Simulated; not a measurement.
# Cu2CeHo, PBE: a self-consistent calculation at fixed positions

Program: an electronic-structure code (development build), plane waves with its own PAW datasets. The cell is a known structure type with other elements put in, then strained and with its atoms displaced. It was generated, and needn't be a real material.

## Input

Lengths are in Å, energies in eV and positions fractional. Keys for the starting density, mixing and convergence are left out.

```yaml
crystal:
  lattice:
    - [0.014948, 3.381917, 3.3083]
    - [3.287537, 0.03363, 3.289618]
    - [3.318052, 3.39375, 0.003115]
  atoms:
    - { symbol: Cu, position: [0.255583, 0.246033, 0.249917] }
    - { symbol: Cu, position: [0.752115, 0.739918, 0.764469] }
    - { symbol: Ce, position: [0.996317, 0.994396, 0.008198] }
    - { symbol: Ho, position: [0.49997, 0.486996, 0.500031] }
kpoints:
  mp_grid: { grid: [5, 5, 5], shift: [0.5, 0.0, 0.0] }
magnetization:
  spin_polarized: false
scf:
  occupations: { method: fermi_dirac }
  lower_state_search: "off"
hamiltonian:
  pseudopotentials: { kind: paw }
  xc: pbe
basis:
  ecutwfc: 420
```

## Result

- Free energy: -31143.0989 eV per cell, -7785.7747 eV per atom (its zero depends on the PAW datasets)
- Energy extrapolated to zero smearing: -31142.7272 eV per cell
- Valence electrons: 71
- k-points at the start of the run: 63
- Spin: not polarised

Electrons near each atom are the smooth valence density's integral over a sphere (radii in Å: Cu 1.40, Ce 1.40, Ho 1.40). The spheres may overlap, only waves up to 11 Å⁻¹ are summed, and the values aren't ionic charges.

| Atom | Electrons |
|---|---|
| Cu 1 | 18.68 |
| Cu 2 | 18.68 |
| Ce 3 | 9.49 |
| Ho 4 | 19.12 |

Long-wave Fourier components of the smooth valence density, as its integral over the cell times exp(-iG·r), in electrons:

| h k l | d, Å | Re | Im |
|---|---|---|---|
| 1 1 1 | 3.854 | -9.67 | -1.23 |
| 0 0 1 | 3.849 | -7.76 | -0.40 |
| 1 0 0 | 3.831 | -9.57 | 0.16 |
| 0 1 0 | 3.803 | -9.79 | -1.08 |
| 1 0 1 | 3.371 | -10.4 | 1.97 |
| 1 1 0 | 3.297 | -10.7 | 0.89 |
| 0 1 1 | 3.295 | -10.7 | 1.12 |
| 1 1 2 | 2.373 | 39.4 | -1.01 |
| 2 1 1 | 2.365 | 39.4 | -0.27 |
| 0 1 -1 | 2.349 | 39.0 | 3.41 |
| 1 -1 0 | 2.340 | 39.0 | -2.67 |
| 1 0 -1 | 2.336 | 39.0 | 0.73 |
| 1 2 1 | 2.325 | 38.7 | 2.38 |
| 2 1 2 | 2.035 | -6.81 | -0.93 |

This state isn't known to be the ground state.
